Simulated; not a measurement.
# TiInAu2, PBE: a self-consistent calculation at fixed positions

Program: an electronic-structure code (development build), plane waves with its own PAW datasets. The cell is strained, with displaced atoms. It was generated, and needn't be a real material.

## Input

Lengths are in Å, energies in eV and positions fractional. Keys for the starting density, mixing and convergence are left out.

```yaml
crystal:
  lattice:
    - [-0.051034, 3.251884, 3.214463]
    - [3.229891, -0.036092, 3.199522]
    - [3.202207, 3.209258, -0.008407]
  atoms:
    - { symbol: Ti, position: [0.455258, 0.528953, 0.481614] }
    - { symbol: In, position: [0.07311, 0.972275, 0.019527] }
    - { symbol: Au, position: [0.202791, 0.208929, 0.310151] }
    - { symbol: Au, position: [0.842878, 0.778061, 0.686172] }
kpoints:
  mp_grid: { grid: [5, 5, 5], shift: [0.5, 0.5, 0.5] }
magnetization:
  spin_polarized: false
scf:
  occupations: { method: fermi_dirac }
  lower_state_search: "off"
hamiltonian:
  pseudopotentials: { kind: paw }
  xc: pbe
basis:
  ecutwfc: 420
```

## Result

- Free energy: -34394.8869 eV per cell, -8598.7217 eV per atom (its zero depends on the PAW datasets)
- Energy extrapolated to zero smearing: -34394.8503 eV per cell
- Valence electrons: 63
- k-points at the start of the run: 63
- Spin: not polarised

Electrons near each atom are the smooth valence density's integral over a sphere (radii in Å: Ti 1.40, In 1.40, Au 1.40). The spheres may overlap, only waves up to 11 Å⁻¹ are summed, and the values aren't ionic charges.

| Atom | Electrons |
|---|---|
| Ti 1 | 11.15 |
| In 2 | 11.91 |
| Au 3 | 18.25 |
| Au 4 | 18.27 |

Long-wave Fourier components of the smooth valence density, as its integral over the cell times exp(-iG·r), in electrons:

| h k l | d, Å | Re | Im |
|---|---|---|---|
| 1 0 0 | 3.775 | 11.5 | -8.10 |
| 0 1 0 | 3.752 | 6.39 | 3.35 |
| 0 0 1 | 3.710 | -9.97 | -2.21 |
| 1 1 1 | 3.697 | -7.30 | -4.68 |
| 1 0 1 | 3.248 | -10.9 | 1.91 |
| 0 1 1 | 3.241 | -8.80 | -1.43 |
| 1 1 0 | 3.211 | -4.21 | 0.54 |
| 1 -1 0 | 2.322 | 26.6 | -4.03 |
| 1 0 -1 | 2.289 | 22.4 | -2.75 |
| 2 1 1 | 2.286 | 21.2 | -4.67 |
| 0 1 -1 | 2.281 | 24.8 | 0.41 |
| 1 2 1 | 2.273 | 26.1 | -1.85 |
| 1 1 2 | 2.267 | 27.0 | -2.32 |
| 2 0 1 | 1.972 | -7.51 | -5.26 |

This state isn't known to be the ground state.
